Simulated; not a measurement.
# Ta6Ge12Si, r2SCAN: a self-consistent calculation at fixed positions

Program: an electronic-structure code (development build), plane waves with its own PAW datasets. The cell is a crystal's, with a point defect. It was generated, and needn't be a real material.

## Input

Lengths are in Å, energies in eV and positions fractional. Keys for the starting density, mixing and convergence are left out.

```yaml
crystal:
  lattice:
    - [7.768939, 4.347973, 0.076732]
    - [-2.633133, 4.423293, -0.170801]
    - [2.75887, 4.191579, 7.823838]
  atoms:
    - { symbol: Ta, position: [0.998501, 0.507392, 0.493806] }
    - { symbol: Ta, position: [0.521198, 0.008861, 0.487454] }
    - { symbol: Ta, position: [0.335586, 0.322629, 0.830342] }
    - { symbol: Ta, position: [0.821135, 0.817042, 0.839698] }
    - { symbol: Ta, position: [0.407378, 0.950485, 0.176423] }
    - { symbol: Ta, position: [0.920182, 0.435011, 0.159044] }
    - { symbol: Ge, position: [0.325578, 0.517523, 0.513569] }
    - { symbol: Ge, position: [0.84905, 0.034263, 0.477379] }
    - { symbol: Ge, position: [0.511378, 0.843869, 0.829207] }
    - { symbol: Ge, position: [0.013684, 0.346414, 0.825425] }
    - { symbol: Ge, position: [0.266921, 0.41752, 0.147363] }
    - { symbol: Ge, position: [0.730751, 0.914465, 0.171514] }
    - { symbol: Ge, position: [0.167874, 0.02238, 0.516835] }
    - { symbol: Ge, position: [0.662158, 0.492045, 0.493072] }
    - { symbol: Ge, position: [0.163145, 0.825063, 0.838675] }
    - { symbol: Ge, position: [0.683059, 0.34934, 0.825637] }
    - { symbol: Ge, position: [0.086107, 0.905074, 0.166402] }
    - { symbol: Ge, position: [0.585546, 0.417707, 0.162726] }
    - { symbol: Si, position: [0.735176, 0.653631, 0.65656] }
kpoints:
  mp_grid: { grid: [3, 4, 3], shift: [0.5, 0.0, 0.0] }
magnetization:
  spin_polarized: false
scf:
  occupations: { method: fermi_dirac }
  lower_state_search: "off"
hamiltonian:
  pseudopotentials: { kind: paw }
  xc: r2scan
basis:
  ecutwfc: 500
```

## Result

- Free energy: -111929.3514 eV per cell, -5891.0185 eV per atom (its zero depends on the PAW datasets)
- Energy extrapolated to zero smearing: -111929.1806 eV per cell
- Valence electrons: 250
- k-points at the start of the run: 19
- Spin: not polarised

Electrons near each atom are the smooth valence density's integral over a sphere (radii in Å: Ta 1.40, Ge 1.40, Si 1.40). The spheres may overlap, only waves up to 11 Å⁻¹ are summed, and the values aren't ionic charges.

| Atom | Electrons |
|---|---|
| Ta 1 | 11.08 |
| Ta 2 | 10.88 |
| Ta 3 | 10.84 |
| Ta 4 | 11.04 |
| Ta 5 | 10.90 |
| Ta 6 | 10.85 |
| Ge 7 | 12.79 |
| Ge 8 | 13.19 |
| Ge 9 | 13.06 |
| Ge 10 | 12.82 |
| Ge 11 | 12.86 |
| Ge 12 | 12.88 |
| Ge 13 | 12.79 |
| Ge 14 | 13.18 |
| Ge 15 | 12.80 |
| Ge 16 | 13.53 |
| Ge 17 | 12.85 |
| Ge 18 | 12.84 |
| Si 19 | 5.34 |

Long-wave Fourier components of the smooth valence density, as its integral over the cell times exp(-iG·r), in electrons:

| h k l | d, Å | Re | Im |
|---|---|---|---|
| 0 0 1 | 7.857 | -1.25 | 2.68 |
| 1 0 1 | 7.797 | -0.72 | -1.09 |
| 1 0 0 | 7.691 | -0.93 | 3.94 |
| 0 1 0 | 4.981 | -4.08 | -0.20 |
| 0 1 1 | 4.790 | -2.95 | -2.65 |
| 1 0 2 | 4.546 | -3.69 | -0.71 |
| 1 -1 0 | 4.500 | 3.90 | -3.61 |
| 1 0 -1 | 4.483 | -1.98 | -4.72 |
| 2 0 1 | 4.449 | 5.54 | -4.39 |
| 1 1 1 | 4.400 | 3.91 | 0.65 |
| 1 -1 1 | 4.021 | -4.60 | -9.22 |
| 0 0 2 | 3.929 | -0.83 | -1.62 |
| 1 1 0 | 3.922 | 4.50 | -1.25 |
| 2 0 2 | 3.898 | -5.02 | 11.8 |

This state isn't known to be the ground state.
